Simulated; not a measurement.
# I4Se8, PBE: a self-consistent calculation at fixed positions

Program: an electronic-structure code (development build), plane waves with its own PAW datasets. The cell is a known structure type with other elements put in, then strained and with its atoms displaced. It was generated, and needn't be a real material.

## Input

Lengths are in Å, energies in eV and positions fractional. Keys for the starting density, mixing and convergence are left out.

```yaml
crystal:
  lattice:
    - [6.237095, 0.098425, -0.008046]
    - [0.054774, 3.595573, 0.05761]
    - [-0.018021, 0.231858, 14.378335]
  atoms:
    - { symbol: I, position: [0.552674, 0.985375, 0.981287] }
    - { symbol: I, position: [0.475764, 0.475037, 0.492294] }
    - { symbol: I, position: [0.887579, 0.409326, 0.002943] }
    - { symbol: I, position: [0.127547, 0.043206, 0.489167] }
    - { symbol: Se, position: [0.319096, 0.484722, 0.091538] }
    - { symbol: Se, position: [0.713791, 0.026432, 0.584934] }
    - { symbol: Se, position: [0.366743, 0.005602, 0.338465] }
    - { symbol: Se, position: [0.64392, 0.529514, 0.839034] }
    - { symbol: Se, position: [0.876746, 0.543319, 0.396088] }
    - { symbol: Se, position: [0.159372, 0.01895, 0.886397] }
    - { symbol: Se, position: [0.791832, 0.945093, 0.123056] }
    - { symbol: Se, position: [0.185552, 0.50672, 0.645468] }
kpoints:
  mp_grid: { grid: [3, 5, 2], shift: [0.0, 0.0, 0.5] }
magnetization:
  spin_polarized: false
scf:
  occupations: { method: fermi_dirac }
  lower_state_search: "off"
hamiltonian:
  pseudopotentials: { kind: paw }
  xc: pbe
basis:
  ecutwfc: 420
```

## Result

- Free energy: -73788.9237 eV per cell, -6149.0770 eV per atom (its zero depends on the PAW datasets)
- Energy extrapolated to zero smearing: -73788.7773 eV per cell
- Valence electrons: 196
- k-points at the start of the run: 15
- Spin: not polarised

Electrons near each atom are the smooth valence density's integral over a sphere (radii in Å: I 1.40, Se 1.40). The spheres may overlap, only waves up to 11 Å⁻¹ are summed, and the values aren't ionic charges.

| Atom | Electrons |
|---|---|
| I 1 | 15.20 |
| I 2 | 15.13 |
| I 3 | 15.26 |
| I 4 | 15.13 |
| Se 5 | 14.85 |
| Se 6 | 14.95 |
| Se 7 | 14.86 |
| Se 8 | 14.88 |
| Se 9 | 14.90 |
| Se 10 | 14.78 |
| Se 11 | 15.15 |
| Se 12 | 14.79 |

Long-wave Fourier components of the smooth valence density, as its integral over the cell times exp(-iG·r), in electrons:

| h k l | d, Å | Re | Im |
|---|---|---|---|
| 0 0 1 | 14.373 | 0.69 | 1.36 |
| 0 0 2 | 7.186 | 62.5 | 6.45 |
| 1 0 0 | 6.235 | -7.38 | 1.62 |
| 1 0 -1 | 5.727 | -3.41 | 14.6 |
| 1 0 1 | 5.713 | -3.20 | 17.0 |
| 0 0 3 | 4.791 | -0.94 | -6.22 |
| 1 0 -2 | 4.717 | -3.54 | 9.96 |
| 1 0 2 | 4.702 | 3.81 | 3.68 |
| 1 0 -3 | 3.805 | 2.11 | -0.06 |
| 1 0 3 | 3.793 | 6.12 | -9.95 |
| 0 0 4 | 3.593 | -29.6 | -13.7 |
| 0 1 0 | 3.593 | 1.13 | -4.96 |
| 0 1 1 | 3.512 | 5.53 | -8.04 |
| 0 1 -1 | 3.459 | -0.25 | 9.56 |

This state isn't known to be the ground state.
